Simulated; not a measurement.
# Cu2Ni2Sb4, PBE: a self-consistent calculation at fixed positions

Program: an electronic-structure code (development build), plane waves with its own PAW datasets. The cell is disordered. It was generated, and needn't be a real material.

## Input

Lengths are in Å, energies in eV and positions fractional. Keys for the starting density, mixing and convergence are left out.

```yaml
crystal:
  lattice:
    - [5.119354, -0.949999, -0.588743]
    - [0.566254, 6.145111, 0.434264]
    - [0.299434, -0.60185, 4.58971]
  atoms:
    - { symbol: Cu, position: [0.810509, 0.773618, 0.48127] }
    - { symbol: Cu, position: [0.904436, 0.596746, 0.970562] }
    - { symbol: Ni, position: [0.781521, 0.315912, 0.352809] }
    - { symbol: Ni, position: [0.409717, 0.526347, 0.845043] }
    - { symbol: Sb, position: [0.009812, 0.14126, 0.784316] }
    - { symbol: Sb, position: [0.300122, 0.70683, 0.354989] }
    - { symbol: Sb, position: [0.292242, 0.157216, 0.291153] }
    - { symbol: Sb, position: [0.494007, 0.007959, 0.786357] }
kpoints:
  mp_grid: { grid: [4, 3, 4], shift: [0.5, 0.0, 0.5] }
magnetization:
  spin_polarized: false
scf:
  occupations: { method: fermi_dirac }
  lower_state_search: "off"
hamiltonian:
  pseudopotentials: { kind: paw }
  xc: pbe
basis:
  ecutwfc: 420
```

## Result

- Free energy: -50861.9777 eV per cell, -6357.7472 eV per atom (its zero depends on the PAW datasets)
- Energy extrapolated to zero smearing: -50861.8970 eV per cell
- Valence electrons: 134
- k-points at the start of the run: 24
- Spin: not polarised

Electrons near each atom are the smooth valence density's integral over a sphere (radii in Å: Cu 1.40, Ni 1.38, Sb 1.40). The spheres may overlap, only waves up to 11 Å⁻¹ are summed, and the values aren't ionic charges.

| Atom | Electrons |
|---|---|
| Cu 1 | 18.52 |
| Cu 2 | 18.40 |
| Ni 3 | 17.36 |
| Ni 4 | 17.38 |
| Sb 5 | 13.37 |
| Sb 6 | 13.27 |
| Sb 7 | 13.35 |
| Sb 8 | 13.35 |

Long-wave Fourier components of the smooth valence density, as the integral over the cell of the density times exp(-iG·r), in electrons:

| h k l | d, Å | Re | Im |
|---|---|---|---|
| 0 1 0 | 6.147 | -10.5 | 6.09 |
| 1 0 0 | 5.212 | 3.11 | 8.38 |
| 0 0 1 | 4.630 | -5.75 | 3.84 |
| 1 -1 0 | 4.187 | 1.09 | -7.09 |
| 0 1 -1 | 3.802 | -11.0 | -6.06 |
| 1 1 0 | 3.792 | -7.43 | -6.71 |
| 0 1 1 | 3.602 | -20.5 | 0.24 |
| 1 0 -1 | 3.514 | -1.52 | -4.90 |
| 1 0 1 | 3.411 | 2.92 | -16.3 |
| 1 -1 1 | 3.128 | -19.5 | 10.8 |
| 1 -1 -1 | 3.084 | 13.1 | -17.3 |
| 0 2 0 | 3.073 | -9.37 | -26.6 |
| 1 1 -1 | 3.019 | 0.18 | 2.12 |
| 1 1 1 | 2.856 | -11.2 | -2.14 |

This state isn't known to be the ground state. Spin polarisation was switched off, and a magnetic state may lie much lower.
